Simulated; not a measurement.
# NaRb2Cl6Br, r2SCAN: a self-consistent calculation at fixed positions

Program: an electronic-structure code (development build), plane waves with its own PAW datasets. The cell is a crystal's, with a point defect. It was generated, and needn't be a real material.

## Input

Lengths are in Å, energies in eV and positions fractional. Keys for the starting density, mixing and convergence are left out.

```yaml
crystal:
  lattice:
    - [-0.012573, 5.203253, 5.22242]
    - [5.266729, -0.020913, 5.23076]
    - [5.180764, 5.125629, 0.065052]
  atoms:
    - { symbol: Na, position: [0.992679, 0.014665, 0.98929] }
    - { symbol: Rb, position: [0.243556, 0.259729, 0.255159] }
    - { symbol: Rb, position: [0.74716, 0.752292, 0.752765] }
    - { symbol: Cl, position: [0.777226, 0.249694, 0.232217] }
    - { symbol: Cl, position: [0.247332, 0.740606, 0.271457] }
    - { symbol: Cl, position: [0.253948, 0.741726, 0.774608] }
    - { symbol: Cl, position: [0.761317, 0.243354, 0.759414] }
    - { symbol: Cl, position: [0.236213, 0.240045, 0.754195] }
    - { symbol: Cl, position: [0.760072, 0.765226, 0.214506] }
    - { symbol: Br, position: [0.517129, 0.440178, 0.579452] }
kpoints:
  mp_grid: { grid: [3, 3, 3], shift: [0.0, 0.5, 0.0] }
magnetization:
  spin_polarized: false
scf:
  occupations: { method: gaussian, width: 0.0467 }
  lower_state_search: "off"
hamiltonian:
  pseudopotentials: { kind: paw }
  xc: r2scan
total_charge: -1
basis:
  ecutwfc: 500
```

## Result

- Free energy: -17346.2789 eV per cell, -1734.6279 eV per atom (its zero depends on the PAW datasets)
- Energy extrapolated to zero smearing: -17346.2720 eV per cell
- Valence electrons: 77
- k-points at the start of the run: 14
- Spin: not polarised

Electrons near each atom are the smooth valence density's integral over a sphere (radii in Å: Na 1.40, Rb 1.40, Cl 1.28, Br 1.40). The spheres may overlap, only waves up to 11 Å⁻¹ are summed, and the values aren't ionic charges.

| Atom | Electrons |
|---|---|
| Na 1 | 8.66 |
| Rb 2 | 7.44 |
| Rb 3 | 7.44 |
| Cl 4 | 6.23 |
| Cl 5 | 6.18 |
| Cl 6 | 6.23 |
| Cl 7 | 6.26 |
| Cl 8 | 6.25 |
| Cl 9 | 6.24 |
| Br 10 | 6.03 |

Long-wave Fourier components of the smooth valence density, as its integral over the cell times exp(-iG·r), in electrons:

| h k l | d, Å | Re | Im |
|---|---|---|---|
| 0 1 0 | 6.047 | 3.20 | -2.49 |
| 1 0 0 | 6.035 | 5.14 | 0.77 |
| 1 1 1 | 6.016 | 4.00 | 1.21 |
| 0 0 1 | 5.916 | 5.85 | 2.92 |
| 0 1 1 | 5.229 | 11.0 | 0.36 |
| 1 1 0 | 5.193 | 10.8 | 0.58 |
| 1 0 1 | 5.174 | 10.3 | -0.74 |
| 1 -1 0 | 3.713 | 11.9 | 2.01 |
| 1 2 1 | 3.711 | 12.0 | -1.03 |
| 2 1 1 | 3.686 | 12.1 | -2.63 |
| 1 0 -1 | 3.659 | 11.9 | 3.87 |
| 0 1 -1 | 3.645 | 10.9 | 1.69 |
| 1 1 2 | 3.643 | 11.3 | 1.79 |
| 0 2 1 | 3.174 | 4.11 | -1.53 |

This state isn't known to be the ground state.
